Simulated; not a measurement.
# In4Hg4, a composed functional: a self-consistent calculation at fixed positions

Program: an electronic-structure code (development build), plane waves with its own PAW datasets. The cell is a slab in vacuum. It was generated, and needn't be a real material.

## Input

Lengths are in Å, energies in eV and positions fractional. Keys for the starting density, mixing and convergence are left out.

```yaml
crystal:
  lattice:
    - [3.574509, 0.0, 0.0]
    - [0.251165, 6.136486, 0.0]
    - [0.0, 0.0, 23.7301634]
  atoms:
    - { symbol: In, position: [0.21342, 0.310241, 0.35819391] }
    - { symbol: In, position: [0.694224, 0.975492, 0.45880531] }
    - { symbol: In, position: [0.214408, 0.61918, 0.54383473] }
    - { symbol: In, position: [0.7448, 0.24951, 0.64017561] }
    - { symbol: Hg, position: [0.275028, 0.832, 0.36135901] }
    - { symbol: Hg, position: [0.732055, 0.424827, 0.44781251] }
    - { symbol: Hg, position: [0.308966, 0.177882, 0.5459851] }
    - { symbol: Hg, position: [0.622206, 0.788854, 0.64180609] }
kpoints:
  mp_grid: { grid: [5, 3, 1], shift: [0.0, 0.5, 0.0] }
magnetization:
  spin_polarized: false
scf:
  occupations: { method: methfessel_paxton, width: 0.0291 }
  lower_state_search: "off"
hamiltonian:
  pseudopotentials: { kind: paw }
  xc: { exchange: b88, correlation: lda }
efield:
  axis: 3
  dipole_correction: true
basis:
  ecutwfc: 420
```

## Result

- Free energy: -78491.1053 eV per cell, -9811.3882 eV per atom (its zero depends on the PAW datasets)
- Energy extrapolated to zero smearing: -78491.1053 eV per cell
- Valence electrons: 132
- k-points at the start of the run: 8
- Spin: not polarised

Electrons near each atom are the smooth valence density's integral over a sphere (radii in Å: In 1.40, Hg 1.40). The spheres may overlap, only waves up to 11 Å⁻¹ are summed, and the values aren't ionic charges.

| Atom | Electrons |
|---|---|
| In 1 | 11.41 |
| In 2 | 11.50 |
| In 3 | 11.46 |
| In 4 | 11.42 |
| Hg 5 | 18.58 |
| Hg 6 | 18.71 |
| Hg 7 | 18.75 |
| Hg 8 | 18.58 |

Long-wave Fourier components of the smooth valence density, as its integral over the cell times exp(-iG·r), in electrons:

| h k l | d, Å | Re | Im |
|---|---|---|---|
| 0 0 1 | 23.730 | -104 | -0.36 |
| 0 0 2 | 11.865 | 40.6 | 0.97 |
| 0 0 3 | 7.910 | 14.8 | -1.55 |
| 0 1 0 | 6.136 | 3.77 | -3.47 |
| 0 1 1 | 5.941 | -1.74 | 8.77 |
| 0 1 -1 | 5.941 | -0.33 | 4.56 |
| 0 0 4 | 5.933 | -30.6 | 1.44 |
| 0 1 2 | 5.451 | -4.66 | -17.0 |
| 0 1 -2 | 5.451 | -4.90 | -9.65 |
| 0 1 3 | 4.848 | 10.2 | 21.7 |
| 0 1 -3 | 4.848 | 6.91 | 12.6 |
| 0 0 5 | 4.746 | 9.87 | -0.25 |
| 0 1 4 | 4.265 | -9.76 | -18.2 |
| 0 1 -4 | 4.265 | -3.48 | -8.52 |

This state isn't known to be the ground state.
